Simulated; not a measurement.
# P3B3, r2SCAN: a self-consistent calculation at fixed positions

Program: an electronic-structure code (development build), plane waves with its own PAW datasets. The cell is a slab in vacuum. It was generated, and needn't be a real material.

## Input

Lengths are in Å, energies in eV and positions fractional. Keys for the starting density, mixing and convergence are left out.

```yaml
crystal:
  lattice:
    - [3.177901, 0.0, 0.0]
    - [1.595453, -2.820303, 0.0]
    - [0.0, 0.0, 22.83918879]
  atoms:
    - { symbol: P, position: [0.433509, 0.496796, 0.40715382] }
    - { symbol: P, position: [0.76827, 0.863804, 0.51592248] }
    - { symbol: P, position: [0.061687, 0.260074, 0.62783267] }
    - { symbol: B, position: [0.099654, 0.128575, 0.37216733] }
    - { symbol: B, position: [0.443106, 0.531024, 0.49032107] }
    - { symbol: B, position: [0.768885, 0.933329, 0.60151264] }
kpoints:
  mp_grid: { grid: [6, 6, 1], shift: [0.5, 0.5, 0.0] }
magnetization:
  spin_polarized: false
scf:
  occupations: { method: fermi_dirac }
  lower_state_search: "off"
hamiltonian:
  pseudopotentials: { kind: paw }
  xc: r2scan
efield:
  axis: 3
  dipole_correction: true
  amplitude: -0.063
basis:
  ecutwfc: 500
```

## Result

- Free energy: -2746.1064 eV per cell, -457.6844 eV per atom (its zero depends on the PAW datasets)
- Energy extrapolated to zero smearing: -2746.0718 eV per cell
- Valence electrons: 24
- k-points at the start of the run: 18
- Spin: not polarised

Electrons near each atom are the smooth valence density's integral over a sphere (radii in Å: P 1.39, B 1.15). The spheres may overlap, only waves up to 11 Å⁻¹ are summed, and the values aren't ionic charges.

| Atom | Electrons |
|---|---|
| P 1 | 5.13 |
| P 2 | 5.23 |
| P 3 | 4.94 |
| B 4 | 2.76 |
| B 5 | 3.40 |
| B 6 | 3.30 |

Long-wave Fourier components of the smooth valence density, as its integral over the cell times exp(-iG·r), in electrons:

| h k l | d, Å | Re | Im |
|---|---|---|---|
| 0 0 1 | 22.839 | -19.8 | 0.79 |
| 0 0 2 | 11.420 | 9.71 | -0.85 |
| 0 0 3 | 7.613 | 0.14 | 0.17 |
| 0 0 4 | 5.710 | -4.93 | 0.59 |
| 0 0 5 | 4.568 | 3.84 | -0.74 |
| 0 0 6 | 3.807 | 0.40 | 0.18 |
| 0 0 7 | 3.263 | -4.21 | 0.57 |
| 0 0 8 | 2.855 | 5.57 | -0.94 |
| 0 1 0 | 2.820 | 0.09 | -0.51 |
| 0 1 1 | 2.799 | 0.19 | 0.98 |
| 0 1 -1 | 2.799 | 0.01 | -1.20 |
| 1 1 0 | 2.771 | 0.75 | 0.66 |
| 1 0 0 | 2.766 | 0.08 | 0.43 |
| 1 1 1 | 2.751 | -1.06 | -2.73 |

This state isn't known to be the ground state.
